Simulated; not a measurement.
# Ca3Ce3Mg3, PBE: a self-consistent calculation at fixed positions

Program: an electronic-structure code (development build), plane waves with its own PAW datasets. The cell is a known structure type with other elements put in, then strained and with its atoms displaced. It was generated, and needn't be a real material.

## Input

Lengths are in Å, energies in eV and positions fractional. Keys for the starting density, mixing and convergence are left out.

```yaml
crystal:
  lattice:
    - [7.674646, -0.223088, -0.217665]
    - [-4.030523, 7.038734, 0.167852]
    - [-0.119301, 0.037352, 4.251964]
  atoms:
    - { symbol: Ca, position: [0.002557, 0.991879, 0.007057] }
    - { symbol: Ce, position: [0.417102, 0.005324, 0.00255] }
    - { symbol: Ce, position: [0.579937, 0.586359, 0.998582] }
    - { symbol: Ce, position: [0.004815, 0.413265, 0.005232] }
    - { symbol: Mg, position: [0.756565, 0.998502, 0.508144] }
    - { symbol: Mg, position: [0.244651, 0.238066, 0.500842] }
    - { symbol: Mg, position: [0.001421, 0.758792, 0.506379] }
    - { symbol: Ca, position: [0.658684, 0.331289, 0.500863] }
    - { symbol: Ca, position: [0.335473, 0.667244, 0.494463] }
kpoints:
  mp_grid: { grid: [3, 3, 4], shift: [0.0, 0.0, 0.0] }
magnetization:
  spin_polarized: false
scf:
  occupations: { method: fermi_dirac }
  lower_state_search: "off"
hamiltonian:
  pseudopotentials: { kind: paw }
  xc: pbe
basis:
  ecutwfc: 420
```

## Result

- Free energy: -30943.7349 eV per cell, -3438.1928 eV per atom (its zero depends on the PAW datasets)
- Energy extrapolated to zero smearing: -30943.2659 eV per cell
- Valence electrons: 96
- k-points at the start of the run: 19
- Spin: not polarised

Electrons near each atom are the smooth valence density's integral over a sphere (radii in Å: Ca 1.40, Ce 1.40, Mg 1.40). The spheres may overlap, only waves up to 11 Å⁻¹ are summed, and the values aren't ionic charges.

| Atom | Electrons |
|---|---|
| Ca 1 | 8.75 |
| Ce 2 | 9.42 |
| Ce 3 | 9.42 |
| Ce 4 | 9.41 |
| Mg 5 | 9.09 |
| Mg 6 | 9.11 |
| Mg 7 | 9.08 |
| Ca 8 | 8.74 |
| Ca 9 | 8.76 |

Long-wave Fourier components of the smooth valence density, as its integral over the cell times exp(-iG·r), in electrons:

| h k l | d, Å | Re | Im |
|---|---|---|---|
| 0 1 0 | 6.918 | 3.49 | 0.15 |
| 1 -1 0 | 6.865 | 3.63 | -0.51 |
| 1 0 0 | 6.545 | 2.13 | -0.85 |
| 0 0 1 | 4.247 | -10.2 | -0.02 |
| 1 -2 0 | 4.053 | 5.83 | 0.89 |
| 1 1 0 | 3.856 | 4.99 | 3.76 |
| 2 -1 0 | 3.828 | 4.46 | -3.10 |
| 1 -1 -1 | 3.708 | -0.19 | 0.13 |
| 0 1 1 | 3.643 | -0.38 | 0.33 |
| 1 0 -1 | 3.630 | 1.11 | -0.15 |
| 0 1 -1 | 3.595 | -0.05 | -0.18 |
| 1 -1 1 | 3.522 | 0.15 | 0.49 |
| 1 0 1 | 3.498 | -0.22 | -0.20 |
| 0 2 0 | 3.459 | 3.21 | 0.06 |

This state isn't known to be the ground state.
